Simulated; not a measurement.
# Au4U4Si4, r2SCAN: a self-consistent calculation at fixed positions

Program: an electronic-structure code (development build), plane waves with its own PAW datasets. The cell is a known structure type with other elements put in, at an estimated volume. It was generated, and needn't be a real material.

## Input

Lengths are in Å, energies in eV and positions fractional. Keys for the starting density, mixing and convergence are left out.

```yaml
crystal:
  lattice:
    - [7.151357, 0.0, 0.0]
    - [0.0, 4.229567, 0.0]
    - [0.0, 0.0, 8.173057]
  atoms:
    - { symbol: Au, position: [0.14563, 0.25, 0.0638] }
    - { symbol: Au, position: [0.35437, 0.75, 0.5638] }
    - { symbol: Au, position: [0.64563, 0.25, 0.4362] }
    - { symbol: Au, position: [0.85437, 0.75, 0.9362] }
    - { symbol: U, position: [0.02422, 0.25, 0.67823] }
    - { symbol: U, position: [0.47578, 0.75, 0.17823] }
    - { symbol: U, position: [0.52422, 0.25, 0.82177] }
    - { symbol: U, position: [0.97578, 0.75, 0.32177] }
    - { symbol: Si, position: [0.26297, 0.25, 0.37804] }
    - { symbol: Si, position: [0.23703, 0.75, 0.87804] }
    - { symbol: Si, position: [0.76297, 0.25, 0.12196] }
    - { symbol: Si, position: [0.73703, 0.75, 0.62196] }
kpoints:
  mp_grid: { grid: [3, 4, 3], shift: [0.0, 0.5, 0.0] }
magnetization:
  spin_polarized: false
scf:
  occupations: { method: fermi_dirac, width: 0.043 }
  lower_state_search: standard
hamiltonian:
  pseudopotentials: { kind: paw }
  xc: r2scan
basis:
  ecutwfc: 500
```

## Result

- Free energy: -111607.0952 eV per cell, -9300.5913 eV per atom (its zero depends on the PAW datasets)
- Energy extrapolated to zero smearing: -111606.9925 eV per cell
- Valence electrons: 148
- k-points at the start of the run: 8
- Spin: not polarised

Electrons near each atom are the smooth valence density's integral over a sphere (radii in Å: Au 1.40, U 1.40, Si 1.40). The spheres may overlap, only waves up to 11 Å⁻¹ are summed, and the values aren't ionic charges.

| Atom | Electrons |
|---|---|
| Au 1 | 17.96 |
| Au 2 | 17.96 |
| Au 3 | 17.96 |
| Au 4 | 17.96 |
| U 5 | 10.81 |
| U 6 | 10.81 |
| U 7 | 10.81 |
| U 8 | 10.81 |
| Si 9 | 3.43 |
| Si 10 | 3.43 |
| Si 11 | 3.43 |
| Si 12 | 3.43 |

Long-wave Fourier components of the smooth valence density, as the integral over the cell of the density times exp(-iG·r), in electrons:

| h k l | d, Å | Re | Im |
|---|---|---|---|
| 1 0 1 | 5.382 | 19.4 | 0.00 |
| 1 0 -1 | 5.382 | 19.4 | 0.00 |
| 0 0 2 | 4.087 | 20.4 | 0.00 |
| 2 0 0 | 3.576 | 6.33 | 0.00 |
| 1 0 2 | 3.548 | -27.1 | 0.00 |
| 1 0 -2 | 3.548 | 27.1 | 0.00 |
| 1 1 1 | 3.325 | -31.6 | 0.00 |
| 1 1 -1 | 3.325 | -31.6 | 0.00 |
| 1 -1 1 | 3.325 | 31.6 | 0.00 |
| 1 -1 -1 | 3.325 | 31.6 | 0.00 |
| 2 0 1 | 3.276 | -11.7 | 0.00 |
| 2 0 -1 | 3.276 | 11.7 | 0.00 |
| 2 1 0 | 2.731 | -46.5 | 0.00 |
| 2 -1 0 | 2.731 | 46.5 | 0.00 |

This state isn't known to be the ground state.
